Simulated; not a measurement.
# F6LaBiCs2, a composed functional: a self-consistent calculation at fixed positions

Program: an electronic-structure code (development build), plane waves with its own PAW datasets. The cell is a known structure type with other elements put in, then strained and with its atoms displaced. It was generated, and needn't be a real material.

## Input

Lengths are in Å, energies in eV and positions fractional. Keys for the starting density, mixing and convergence are left out.

```yaml
crystal:
  lattice:
    - [-0.102176, 4.591074, 4.53899]
    - [4.535071, -0.103135, 4.53995]
    - [4.519892, 4.576855, -0.087956]
  atoms:
    - { symbol: F, position: [0.753843, 0.227167, 0.264221] }
    - { symbol: F, position: [0.239965, 0.752544, 0.237977] }
    - { symbol: F, position: [0.257507, 0.759222, 0.749892] }
    - { symbol: F, position: [0.777186, 0.197175, 0.790363] }
    - { symbol: F, position: [0.243687, 0.230381, 0.761199] }
    - { symbol: F, position: [0.777923, 0.752749, 0.22794] }
    - { symbol: La, position: [0.503049, 0.507482, 0.495579] }
    - { symbol: Bi, position: [0.003909, 0.000669, 0.004197] }
    - { symbol: Cs, position: [0.244189, 0.245587, 0.253404] }
    - { symbol: Cs, position: [0.756386, 0.741613, 0.752536] }
kpoints:
  mp_grid: { grid: [4, 4, 4], shift: [0.5, 0.5, 0.0] }
magnetization:
  spin_polarized: false
scf:
  occupations: { method: cold, width: 0.1703 }
  lower_state_search: "off"
hamiltonian:
  pseudopotentials: { kind: paw }
  xc:
    exchange: { pbe: { weight: 1.0, kappa: 0.531, mu: 0.2742 } }
    correlation: pbe
basis:
  ecutwfc: 420
```

## Result

- Free energy: -35045.8903 eV per cell, -3504.5890 eV per atom (its zero depends on the PAW datasets)
- Energy extrapolated to zero smearing: -35045.8695 eV per cell
- Valence electrons: 86
- k-points at the start of the run: 32
- Spin: not polarised

Electrons near each atom are the smooth valence density's integral over a sphere (radii in Å: F 0.96, La 1.40, Bi 1.40, Cs 1.40). The spheres may overlap, only waves up to 11 Å⁻¹ are summed, and the values aren't ionic charges.

| Atom | Electrons |
|---|---|
| F 1 | 6.72 |
| F 2 | 6.73 |
| F 3 | 6.72 |
| F 4 | 6.75 |
| F 5 | 6.73 |
| F 6 | 6.73 |
| La 7 | 8.30 |
| Bi 8 | 13.02 |
| Cs 9 | 6.71 |
| Cs 10 | 6.71 |

Long-wave Fourier components of the smooth valence density, as its integral over the cell times exp(-iG·r), in electrons:

| h k l | d, Å | Re | Im |
|---|---|---|---|
| 0 1 0 | 5.355 | 8.49 | 0.76 |
| 1 0 0 | 5.354 | 7.42 | -0.33 |
| 0 0 1 | 5.332 | 7.05 | -0.64 |
| 1 1 1 | 5.198 | 7.10 | -0.37 |
| 1 0 1 | 4.634 | 20.3 | -0.02 |
| 1 1 0 | 4.582 | 19.7 | 0.42 |
| 0 1 1 | 4.577 | 19.6 | 1.31 |
| 1 -1 0 | 3.299 | 9.68 | 1.45 |
| 0 1 -1 | 3.291 | 9.89 | -1.60 |
| 1 0 -1 | 3.270 | 9.15 | 1.36 |
| 2 1 1 | 3.227 | 8.81 | -0.70 |
| 1 1 2 | 3.215 | 8.74 | 1.59 |
| 1 2 1 | 3.207 | 8.28 | 0.59 |
| 1 -1 1 | 2.818 | 1.60 | 0.57 |

This state isn't known to be the ground state.
